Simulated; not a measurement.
# Sr4Zn4As6, PBEsol: a self-consistent calculation at fixed positions

Program: an electronic-structure code (development build), plane waves with its own PAW datasets. The cell is a slab in vacuum. It was generated, and needn't be a real material.

## Input

Lengths are in Å, energies in eV and positions fractional. Keys for the starting density, mixing and convergence are left out.

```yaml
crystal:
  lattice:
    - [8.180925, 0.0, 0.0]
    - [1.585361, -9.583234, 0.0]
    - [0.0, 0.0, 12.100942]
  atoms:
    - { symbol: Sr, position: [0.845611, 0.631753, 0.067253] }
    - { symbol: Sr, position: [0.112925, 0.258237, 0.186742] }
    - { symbol: Sr, position: [0.706967, 0.063379, 0.099831] }
    - { symbol: Sr, position: [0.21386, 0.948675, 0.164595] }
    - { symbol: Zn, position: [0.633828, 0.24192, 0.291906] }
    - { symbol: Zn, position: [0.169384, 0.611169, 0.295479] }
    - { symbol: Zn, position: [0.419343, 0.309545, 0.098869] }
    - { symbol: Zn, position: [0.447026, 0.621514, 0.161576] }
    - { symbol: As, position: [0.888009, 0.048704, 0.28416] }
    - { symbol: As, position: [0.883159, 0.817087, 0.262258] }
    - { symbol: As, position: [0.494326, 0.779965, 0.033507] }
    - { symbol: As, position: [0.448925, 0.121398, 0.238872] }
    - { symbol: As, position: [0.216883, 0.506973, 0.080277] }
    - { symbol: As, position: [0.758154, 0.460313, 0.181708] }
kpoints:
  mp_grid: { grid: [3, 2, 1], shift: [0.0, 0.0, 0.0] }
magnetization:
  spin_polarized: false
scf:
  occupations: { method: fermi_dirac, width: 0.0687 }
  lower_state_search: "off"
hamiltonian:
  pseudopotentials: { kind: paw }
  xc: pbesol
basis:
  ecutwfc: 420
```

## Result

- Free energy: -55967.1460 eV per cell, -3997.6533 eV per atom (its zero depends on the PAW datasets)
- Energy extrapolated to zero smearing: -55967.0950 eV per cell
- Valence electrons: 178
- k-points at the start of the run: 4
- Spin: not polarised

Electrons near each atom are the smooth valence density's integral over a sphere (radii in Å: Sr 1.40, Zn 1.40, As 1.40). The spheres may overlap, only waves up to 11 Å⁻¹ are summed, and the values aren't ionic charges.

| Atom | Electrons |
|---|---|
| Sr 1 | 8.28 |
| Sr 2 | 8.13 |
| Sr 3 | 8.22 |
| Sr 4 | 8.09 |
| Zn 5 | 11.36 |
| Zn 6 | 10.89 |
| Zn 7 | 11.31 |
| Zn 8 | 11.29 |
| As 9 | 14.28 |
| As 10 | 14.02 |
| As 11 | 14.02 |
| As 12 | 14.42 |
| As 13 | 14.08 |
| As 14 | 14.07 |

Long-wave Fourier components of the smooth valence density, as its integral over the cell times exp(-iG·r), in electrons:

| h k l | d, Å | Re | Im |
|---|---|---|---|
| 0 0 1 | 12.101 | 63.6 | -132 |
| 0 1 0 | 9.583 | -6.22 | 0.47 |
| 1 0 0 | 8.071 | -14.4 | 4.73 |
| 0 1 1 | 7.513 | -27.7 | 7.36 |
| 0 1 -1 | 7.513 | -9.16 | 11.6 |
| 1 1 0 | 6.739 | 4.26 | 29.5 |
| 1 0 1 | 6.715 | -14.1 | -6.97 |
| 1 0 -1 | 6.715 | -29.9 | -10.7 |
| 0 0 2 | 6.051 | -49.7 | -56.3 |
| 1 1 1 | 5.888 | 17.3 | -17.0 |
| 1 1 -1 | 5.888 | -39.0 | 1.85 |
| 1 -1 0 | 5.730 | -1.48 | 4.22 |
| 1 -1 1 | 5.179 | -4.98 | 12.5 |
| 1 -1 -1 | 5.179 | 10.6 | 12.4 |

This state isn't known to be the ground state.
